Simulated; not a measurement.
# Cl2Rh4O8, PBE: a self-consistent calculation at fixed positions

Program: an electronic-structure code (development build), plane waves with its own PAW datasets. The cell is a known structure type with other elements put in, at an estimated volume. It was generated, and needn't be a real material.

## Input

Lengths are in Å, energies in eV and positions fractional. Keys for the starting density, mixing and convergence are left out.

```yaml
crystal:
  lattice:
    - [0.0, 4.390873, 4.390873]
    - [4.390873, 0.0, 4.390873]
    - [4.390873, 4.390873, 0.0]
  atoms:
    - { symbol: Cl, position: [0.0, 0.0, 0.0] }
    - { symbol: Cl, position: [0.25, 0.25, 0.25] }
    - { symbol: Rh, position: [0.625, 0.625, 0.625] }
    - { symbol: Rh, position: [0.125, 0.625, 0.625] }
    - { symbol: Rh, position: [0.625, 0.625, 0.125] }
    - { symbol: Rh, position: [0.625, 0.125, 0.625] }
    - { symbol: O, position: [0.3912, 0.3912, 0.3912] }
    - { symbol: O, position: [0.4236, 0.8588, 0.8588] }
    - { symbol: O, position: [0.3912, 0.3912, 0.8264] }
    - { symbol: O, position: [0.8588, 0.4236, 0.8588] }
    - { symbol: O, position: [0.8264, 0.3912, 0.3912] }
    - { symbol: O, position: [0.8588, 0.8588, 0.8588] }
    - { symbol: O, position: [0.3912, 0.8264, 0.3912] }
    - { symbol: O, position: [0.8588, 0.8588, 0.4236] }
kpoints:
  mp_grid: { grid: [4, 4, 4], shift: [0.0, 0.0, 0.0] }
magnetization:
  spin_polarized: false
scf:
  occupations: { method: fermi_dirac, width: 0.0476 }
  lower_state_search: "off"
hamiltonian:
  pseudopotentials: { kind: paw }
  xc: pbe
basis:
  ecutwfc: 420
```

## Result

- Free energy: -32291.4436 eV per cell, -2306.5317 eV per atom (its zero depends on the PAW datasets)
- Energy extrapolated to zero smearing: -32291.3633 eV per cell
- Valence electrons: 130
- k-points at the start of the run: 8
- Spin: not polarised

Electrons near each atom are the smooth valence density's integral over a sphere (radii in Å: Cl 1.28, Rh 1.40, O 0.95). The spheres may overlap, only waves up to 11 Å⁻¹ are summed, and the values aren't ionic charges.

| Atom | Electrons |
|---|---|
| Cl 1 | 6.07 |
| Cl 2 | 6.07 |
| Rh 3 | 16.54 |
| Rh 4 | 16.54 |
| Rh 5 | 16.54 |
| Rh 6 | 16.54 |
| O 7 | 5.58 |
| O 8 | 5.58 |
| O 9 | 5.58 |
| O 10 | 5.58 |
| O 11 | 5.58 |
| O 12 | 5.58 |
| O 13 | 5.58 |
| O 14 | 5.58 |

Long-wave Fourier components of the smooth valence density, as its integral over the cell times exp(-iG·r), in electrons:

| h k l | d, Å | Re | Im |
|---|---|---|---|
| 0 0 1 | 5.070 | -19.1 | 19.1 |
| 0 1 0 | 5.070 | -19.1 | 19.1 |
| 1 0 0 | 5.070 | -19.1 | 19.1 |
| 1 1 1 | 5.070 | -19.1 | -19.1 |
| 0 1 -1 | 3.105 | 8.51 | 0.00 |
| 1 0 -1 | 3.105 | 8.51 | 0.00 |
| 1 1 2 | 3.105 | 8.51 | 0.00 |
| 1 2 1 | 3.105 | 8.51 | 0.00 |
| 1 -1 0 | 3.105 | 8.51 | 0.00 |
| 2 1 1 | 3.105 | 8.51 | 0.00 |
| 0 1 2 | 2.648 | 15.0 | 15.0 |
| 0 2 1 | 2.648 | 15.0 | 15.0 |
| 1 0 2 | 2.648 | 15.0 | 15.0 |
| 1 1 -1 | 2.648 | 15.0 | -15.0 |

This state isn't known to be the ground state.
